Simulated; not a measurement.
# Sr4Fe2F2O6, PBE: a self-consistent calculation at fixed positions

Program: an electronic-structure code (development build), plane waves with its own PAW datasets. The cell matches entry 4511818 of the Crystallography Open Database, at 1.032 times its volume per atom.

## Input

Lengths are in Å, energies in eV and positions fractional. Keys for the starting density, mixing and convergence are left out.

```yaml
crystal:
  lattice:
    - [3.905176, 0.0, 0.0]
    - [0.0, 3.905176, 0.0]
    - [0.0, 0.0, 13.306742]
  atoms:
    - { symbol: Sr, position: [0.25, 0.25, 0.1219] }
    - { symbol: Sr, position: [0.75, 0.75, 0.8781] }
    - { symbol: Sr, position: [0.25, 0.25, 0.39498] }
    - { symbol: Sr, position: [0.75, 0.75, 0.60502] }
    - { symbol: Fe, position: [0.75, 0.75, 0.27216] }
    - { symbol: Fe, position: [0.25, 0.25, 0.72784] }
    - { symbol: F, position: [0.75, 0.75, 0.0674] }
    - { symbol: F, position: [0.25, 0.25, 0.9326] }
    - { symbol: O, position: [0.25, 0.75, 0.2461] }
    - { symbol: O, position: [0.75, 0.25, 0.2461] }
    - { symbol: O, position: [0.75, 0.25, 0.7539] }
    - { symbol: O, position: [0.25, 0.75, 0.7539] }
    - { symbol: O, position: [0.75, 0.75, 0.4188] }
    - { symbol: O, position: [0.25, 0.25, 0.5812] }
kpoints:
  mp_grid: { grid: [5, 5, 2], shift: [0.5, 0.5, 0.5] }
magnetization:
  spin_polarized: false
scf:
  occupations: { method: fermi_dirac }
  lower_state_search: "off"
hamiltonian:
  pseudopotentials: { kind: paw }
  xc: pbe
basis:
  ecutwfc: 420
```

## Result

- Free energy: -28172.2748 eV per cell, -2012.3053 eV per atom (its zero depends on the PAW datasets)
- Energy extrapolated to zero smearing: -28172.0979 eV per cell
- Valence electrons: 122
- k-points at the start of the run: 6
- Spin: not polarised

Electrons near each atom are the smooth valence density's integral over a sphere (radii in Å: Sr 1.40, Fe 1.40, F 0.96, O 0.95). The spheres may overlap, only waves up to 11 Å⁻¹ are summed, and the values aren't ionic charges.

| Atom | Electrons |
|---|---|
| Sr 1 | 8.06 |
| Sr 2 | 8.06 |
| Sr 3 | 8.06 |
| Sr 4 | 8.06 |
| Fe 5 | 16.18 |
| Fe 6 | 16.18 |
| F 7 | 6.68 |
| F 8 | 6.68 |
| O 9 | 5.65 |
| O 10 | 5.65 |
| O 11 | 5.65 |
| O 12 | 5.65 |
| O 13 | 5.60 |
| O 14 | 5.60 |

Long-wave Fourier components of the smooth valence density, as its integral over the cell times exp(-iG·r), in electrons:

| h k l | d, Å | Re | Im |
|---|---|---|---|
| 0 0 1 | 13.307 | -2.88 | 0.00 |
| 0 0 2 | 6.653 | -31.7 | 0.00 |
| 0 0 3 | 4.436 | 9.03 | 0.00 |
| 0 1 1 | 3.747 | 19.5 | 0.00 |
| 0 1 -1 | 3.747 | -19.5 | 0.00 |
| 1 0 1 | 3.747 | 19.5 | 0.00 |
| 1 0 -1 | 3.747 | -19.5 | 0.00 |
| 0 1 2 | 3.368 | -6.54 | 0.00 |
| 0 1 -2 | 3.368 | 6.54 | 0.00 |
| 1 0 2 | 3.368 | -6.54 | 0.00 |
| 1 0 -2 | 3.368 | 6.54 | 0.00 |
| 0 0 4 | 3.327 | 14.0 | 0.00 |
| 0 1 3 | 2.931 | -16.1 | 0.00 |
| 0 1 -3 | 2.931 | 16.1 | 0.00 |

This state isn't known to be the ground state.
